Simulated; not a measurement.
# WCl5, r2SCAN: a self-consistent calculation at fixed positions

Program: an electronic-structure code (development build), plane waves with its own PAW datasets. The system is an isolated atom, molecule or cluster in a periodic box.

## Input

Lengths are in Å, energies in eV and positions fractional. Keys for the starting density, mixing and convergence are left out.

```yaml
crystal:
  lattice:
    - [12.466711, 0.0, 0.0]
    - [0.0, 12.488, 0.0]
    - [0.0, 0.0, 13.07693]
  atoms:
    - { symbol: W, position: [0.49226988, 0.460696647, 0.501394563], spin: 1 }
    - { symbol: Cl, position: [0.650117754, 0.376671685, 0.573892588] }
    - { symbol: Cl, position: [0.495511356, 0.650714219, 0.481694543] }
    - { symbol: Cl, position: [0.349882246, 0.349285781, 0.461635561] }
    - { symbol: Cl, position: [0.425289535, 0.472932048, 0.6664446] }
    - { symbol: Cl, position: [0.569916516, 0.43624911, 0.3335554] }
kpoints:
  mp_grid: { grid: [1, 1, 1], shift: [0.0, 0.0, 0.0] }
magnetization:
  spin_polarized: true
scf:
  occupations: { method: gaussian, width: 0.1623 }
hamiltonian:
  pseudopotentials: { kind: paw }
  xc: r2scan
basis:
  ecutwfc: 500
```

## Result

- Free energy: -15820.0144 eV per cell, -2636.6691 eV per atom (its zero depends on the PAW datasets)
- Energy extrapolated to zero smearing: -15820.0120 eV per cell
- Valence electrons: 49
- k-points at the start of the run: 1
- Spin: collinear
- Total spin moment of the cell: about 1.0 μB

Electrons near each atom are the smooth valence density's integral over a sphere (radii in Å: W 1.40, Cl 1.28). The spheres may overlap, only waves up to 11 Å⁻¹ are summed, and the values aren't ionic charges. The spin moments are the program's own, from other spheres that don't overlap.

| Atom | Electrons | Spin moment, μB |
|---|---|---|
| W 1 | 12.12 | 0.60 |
| Cl 2 | 6.14 | 0.01 |
| Cl 3 | 6.15 | -0.01 |
| Cl 4 | 6.19 | -0.01 |
| Cl 5 | 6.22 | 0.05 |
| Cl 6 | 6.17 | 0.04 |

Long-wave Fourier components of the smooth valence density, as its integral over the cell times exp(-iG·r), in electrons:

| h k l | d, Å | Re | Im |
|---|---|---|---|
| 0 0 1 | 13.077 | -39.3 | 0.75 |
| 0 1 0 | 12.488 | -38.4 | -11.7 |
| 1 0 0 | 12.467 | -40.0 | -0.93 |
| 0 1 1 | 9.031 | 30.2 | 7.66 |
| 0 1 -1 | 9.031 | 29.9 | 10.1 |
| 1 0 1 | 9.023 | 33.4 | 1.14 |
| 1 0 -1 | 9.023 | 30.6 | 1.30 |
| 1 1 0 | 8.823 | 32.1 | 7.19 |
| 1 -1 0 | 8.823 | 32.0 | -6.55 |
| 1 1 1 | 7.314 | -26.8 | -3.36 |
| 1 1 -1 | 7.314 | -22.4 | -6.94 |
| 1 -1 1 | 7.314 | -27.8 | 3.62 |
| 1 -1 -1 | 7.314 | -23.3 | 4.89 |
| 0 0 2 | 6.538 | 20.3 | -0.89 |

This state isn't known to be the ground state.
